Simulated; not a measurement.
# Ba2Te2S2F2, PBE: a self-consistent calculation at fixed positions

Program: an electronic-structure code (development build), plane waves with its own PAW datasets. The cell is a known structure type with other elements put in, at an estimated volume. It was generated, and needn't be a real material.

## Input

Lengths are in Å, energies in eV and positions fractional. Keys for the starting density, mixing and convergence are left out.

```yaml
crystal:
  lattice:
    - [4.249855, 0.0, 0.0]
    - [2.124927, -6.894174, 0.0]
    - [0.0, 0.0, -6.562126]
  atoms:
    - { symbol: Ba, position: [0.39205, 0.2159, 0.75] }
    - { symbol: Ba, position: [0.60795, 0.7841, 0.25] }
    - { symbol: Te, position: [0.09778, 0.80444, 0.75] }
    - { symbol: Te, position: [0.90222, 0.19556, 0.25] }
    - { symbol: S, position: [0.69394, 0.61212, 0.75] }
    - { symbol: S, position: [0.30606, 0.38788, 0.25] }
    - { symbol: F, position: [0.0, 0.0, 0.0] }
    - { symbol: F, position: [0.0, 0.0, 0.5] }
kpoints:
  mp_grid: { grid: [5, 3, 3], shift: [0.5, 0.0, 0.5] }
magnetization:
  spin_polarized: false
scf:
  occupations: { method: fermi_dirac, width: 0.0182 }
  lower_state_search: "off"
hamiltonian:
  pseudopotentials: { kind: paw }
  xc: pbe
total_charge: 2
basis:
  ecutwfc: 420
```

## Result

- Free energy: -29299.8584 eV per cell, -3662.4823 eV per atom (its zero depends on the PAW datasets)
- Energy extrapolated to zero smearing: -29299.8558 eV per cell
- Valence electrons: 76
- k-points at the start of the run: 16
- Spin: not polarised

Electrons near each atom are the smooth valence density's integral over a sphere (radii in Å: Ba 1.40, Te 1.40, S 1.32, F 0.96). The spheres may overlap, only waves up to 11 Å⁻¹ are summed, and the values aren't ionic charges.

| Atom | Electrons |
|---|---|
| Ba 1 | 7.25 |
| Ba 2 | 7.25 |
| Te 3 | 14.11 |
| Te 4 | 14.11 |
| S 5 | 5.20 |
| S 6 | 5.20 |
| F 7 | 6.74 |
| F 8 | 6.74 |

Long-wave Fourier components of the smooth valence density, as its integral over the cell times exp(-iG·r), in electrons:

| h k l | d, Å | Re | Im |
|---|---|---|---|
| 0 1 0 | 6.894 | 18.1 | 0.00 |
| 0 1 1 | 4.753 | -17.3 | 0.00 |
| 0 1 -1 | 4.753 | 17.3 | 0.00 |
| 1 0 0 | 4.061 | 20.2 | 0.00 |
| 1 1 0 | 4.061 | 20.2 | 0.00 |
| 1 0 1 | 3.453 | 11.3 | 0.00 |
| 1 0 -1 | 3.453 | -11.3 | 0.00 |
| 1 1 1 | 3.453 | -11.3 | 0.00 |
| 1 1 -1 | 3.453 | 11.3 | 0.00 |
| 0 2 0 | 3.447 | -11.3 | 0.00 |
| 0 0 2 | 3.281 | -22.3 | 0.00 |
| 1 2 0 | 3.120 | 14.0 | 0.00 |
| 1 -1 0 | 3.120 | 14.0 | 0.00 |
| 0 2 1 | 3.052 | -3.70 | 0.00 |

This state isn't known to be the ground state.
